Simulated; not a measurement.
# SbBa2O6Cu, PBE: a self-consistent calculation at fixed positions

Program: an electronic-structure code (development build), plane waves with its own PAW datasets. The cell is a known structure type with other elements put in, at an estimated volume. It was generated, and needn't be a real material.

## Input

Lengths are in Å, energies in eV and positions fractional. Keys for the starting density, mixing and convergence are left out.

```yaml
crystal:
  lattice:
    - [0.0, 4.177441, 4.177441]
    - [4.177441, 0.0, 4.177441]
    - [4.177441, 4.177441, 0.0]
  atoms:
    - { symbol: Sb, position: [0.0, 0.0, 0.0] }
    - { symbol: Ba, position: [0.25, 0.25, 0.25] }
    - { symbol: Ba, position: [0.75, 0.75, 0.75] }
    - { symbol: O, position: [0.765, 0.235, 0.235] }
    - { symbol: O, position: [0.235, 0.765, 0.235] }
    - { symbol: O, position: [0.235, 0.765, 0.765] }
    - { symbol: O, position: [0.765, 0.235, 0.765] }
    - { symbol: O, position: [0.235, 0.235, 0.765] }
    - { symbol: O, position: [0.765, 0.765, 0.235] }
    - { symbol: Cu, position: [0.5, 0.5, 0.5] }
kpoints:
  mp_grid: { grid: [4, 4, 4], shift: [0.0, 0.0, 0.0] }
magnetization:
  spin_polarized: false
scf:
  occupations: { method: fermi_dirac }
  lower_state_search: "off"
hamiltonian:
  pseudopotentials: { kind: paw }
  xc: pbe
total_charge: 1
basis:
  ecutwfc: 420
```

## Result

- Free energy: -28424.0617 eV per cell, -2842.4062 eV per atom (its zero depends on the PAW datasets)
- Energy extrapolated to zero smearing: -28423.8637 eV per cell
- Valence electrons: 89
- k-points at the start of the run: 8
- Spin: not polarised

Electrons near each atom are the smooth valence density's integral over a sphere (radii in Å: Sb 1.40, Ba 1.40, O 0.95, Cu 1.40). The spheres may overlap, only waves up to 11 Å⁻¹ are summed, and the values aren't ionic charges.

| Atom | Electrons |
|---|---|
| Sb 1 | 14.08 |
| Ba 2 | 7.27 |
| Ba 3 | 7.27 |
| O 4 | 5.59 |
| O 5 | 5.59 |
| O 6 | 5.59 |
| O 7 | 5.59 |
| O 8 | 5.59 |
| O 9 | 5.59 |
| Cu 10 | 18.06 |

Long-wave Fourier components of the smooth valence density, as its integral over the cell times exp(-iG·r), in electrons:

| h k l | d, Å | Re | Im |
|---|---|---|---|
| 0 0 1 | 4.824 | -2.08 | 0.00 |
| 0 1 0 | 4.824 | -2.08 | 0.00 |
| 1 0 0 | 4.824 | -2.08 | 0.00 |
| 1 1 1 | 4.824 | -2.08 | 0.00 |
| 0 1 1 | 4.177 | 26.5 | 0.00 |
| 1 0 1 | 4.177 | 26.5 | 0.00 |
| 1 1 0 | 4.177 | 26.5 | 0.00 |
| 0 1 -1 | 2.954 | 21.0 | 0.00 |
| 1 0 -1 | 2.954 | 21.0 | 0.00 |
| 1 1 2 | 2.954 | 21.0 | 0.00 |
| 1 2 1 | 2.954 | 21.0 | 0.00 |
| 1 -1 0 | 2.954 | 21.0 | 0.00 |
| 2 1 1 | 2.954 | 21.0 | 0.00 |
| 0 1 2 | 2.519 | -6.41 | 0.00 |

This state isn't known to be the ground state.
